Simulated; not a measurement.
# Ru, r2SCAN: a self-consistent calculation at fixed positions

Program: an electronic-structure code (development build), plane waves with its own PAW datasets. The system is an isolated atom, molecule or cluster in a periodic box.

## Input

Lengths are in Å, energies in eV and positions fractional. Keys for the starting density, mixing and convergence are left out.

```yaml
crystal:
  lattice:
    - [11.960171, 0.0, 0.0]
    - [0.0, 9.460114, 0.0]
    - [0.0, 0.0, 9.912176]
  atoms:
    - { symbol: Ru, position: [0.527717, 0.560521, 0.034607] }
kpoints:
  mp_grid: { grid: [1, 1, 1], shift: [0.0, 0.0, 0.0] }
magnetization:
  spin_polarized: false
scf:
  occupations: { method: fermi_dirac }
  lower_state_search: "off"
hamiltonian:
  pseudopotentials: { kind: paw }
  xc: r2scan
basis:
  ecutwfc: 500
```

## Result

- Free energy: -5881.6909 eV per cell, -5881.6909 eV per atom (its zero depends on the PAW datasets)
- Energy extrapolated to zero smearing: -5881.3806 eV per cell
- Valence electrons: 16
- k-points at the start of the run: 1
- Spin: not polarised

Electrons near each atom are the smooth valence density's integral over a sphere (radii in Å: Ru 1.40). The spheres may overlap, only waves up to 11 Å⁻¹ are summed, and the values aren't ionic charges.

| Atom | Electrons |
|---|---|
| Ru 1 | 14.65 |

Long-wave Fourier components of the smooth valence density, as its integral over the cell times exp(-iG·r), in electrons:

| h k l | d, Å | Re | Im |
|---|---|---|---|
| 1 0 0 | 11.960 | -15.2 | 2.67 |
| 0 0 1 | 9.912 | 14.8 | -3.27 |
| 0 1 0 | 9.460 | -14.0 | 5.60 |
| 1 0 1 | 7.632 | -13.5 | 5.59 |
| 1 0 -1 | 7.632 | -14.6 | -0.63 |
| 1 1 0 | 7.420 | 12.4 | -7.68 |
| 1 -1 0 | 7.420 | 14.3 | 2.98 |
| 0 1 1 | 6.843 | -11.9 | 8.08 |
| 0 1 -1 | 6.843 | -14.2 | 2.33 |
| 2 0 0 | 5.980 | 13.1 | -4.75 |
| 1 1 1 | 5.940 | 9.96 | -9.69 |
| 1 1 -1 | 5.940 | 13.1 | -4.59 |
| 1 -1 1 | 5.940 | 13.9 | -0.16 |
| 1 -1 -1 | 5.940 | 12.7 | 5.71 |

A later search on this cell and these settings reached a state 31 meV per atom lower, so the state above isn't the ground state.
